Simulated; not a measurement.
# ZnMo, LDA with spin-orbit coupling: a self-consistent calculation at fixed positions

Program: an electronic-structure code (development build), plane waves with its own PAW datasets. The cell is a known structure type with other elements put in, at an estimated volume. It was generated, and needn't be a real material.

## Input

Lengths are in Å, energies in eV and positions fractional. Keys for the starting density, mixing and convergence are left out.

```yaml
crystal:
  lattice:
    - [3.20190859, 0.0, 0.0]
    - [0.0, 3.20190859, 0.0]
    - [0.0, 0.0, 3.20190859]
  atoms:
    - { symbol: Zn, position: [0.0, 0.0, 0.0] }
    - { symbol: Mo, position: [0.5, 0.5, 0.5], spin: 2, spin_axis: [0.12742, 0.45249, -0.88262] }
kpoints:
  mp_grid: { grid: [6, 6, 6], shift: [0.5, 0.5, 0.5] }
magnetization:
  noncollinear: true
  spin_orbit: true
scf:
  occupations: { method: fermi_dirac, width: 0.0188 }
hamiltonian:
  pseudopotentials: { kind: paw_fr }
  xc: lda
basis:
  ecutwfc: 420
```

## Result

- Free energy: -8089.0969 eV per cell, -4044.5484 eV per atom (its zero depends on the PAW datasets)
- Energy extrapolated to zero smearing: -8089.0949 eV per cell
- Valence electrons: 26
- k-points at the start of the run: 108
- Spin: spinor wavefunctions
- Total spin moment of the cell: about (0.1, 0.2, -0.3) μB

Electrons near each atom are the smooth valence density's integral over a sphere (radii in Å: Zn 1.40, Mo 1.40). The spheres may overlap, only waves up to 11 Å⁻¹ are summed, and the values aren't ionic charges. The spin moments are the program's own, under a smooth weight round each atom that overlaps its neighbours', so an atom can show some of a neighbour's spin and they needn't add up to the total.

| Atom | Electrons | Spin moment (x, y, z), μB |
|---|---|---|
| Zn 1 | 11.52 | 0.00, 0.01, -0.02 |
| Mo 2 | 12.41 | 0.03, 0.10, -0.20 |

Long-wave Fourier components of the smooth valence density, as its integral over the cell times exp(-iG·r), in electrons:

| h k l | d, Å | Re | Im |
|---|---|---|---|
| 0 0 1 | 3.202 | 0.56 | 0.00 |
| 0 1 0 | 3.202 | 0.56 | 0.00 |
| 1 0 0 | 3.202 | 0.56 | 0.00 |
| 0 1 1 | 2.264 | 12.3 | 0.00 |
| 0 1 -1 | 2.264 | 12.3 | 0.00 |
| 1 0 1 | 2.264 | 12.3 | 0.00 |
| 1 0 -1 | 2.264 | 12.3 | 0.00 |
| 1 1 0 | 2.264 | 12.3 | 0.00 |
| 1 -1 0 | 2.264 | 12.3 | 0.00 |
| 1 1 1 | 1.849 | 2.19 | 0.00 |
| 1 1 -1 | 1.849 | 2.19 | 0.00 |
| 1 -1 1 | 1.849 | 2.19 | 0.00 |
| 1 -1 -1 | 1.849 | 2.19 | 0.00 |
| 0 0 2 | 1.601 | 7.94 | 0.00 |

This state isn't known to be the ground state.
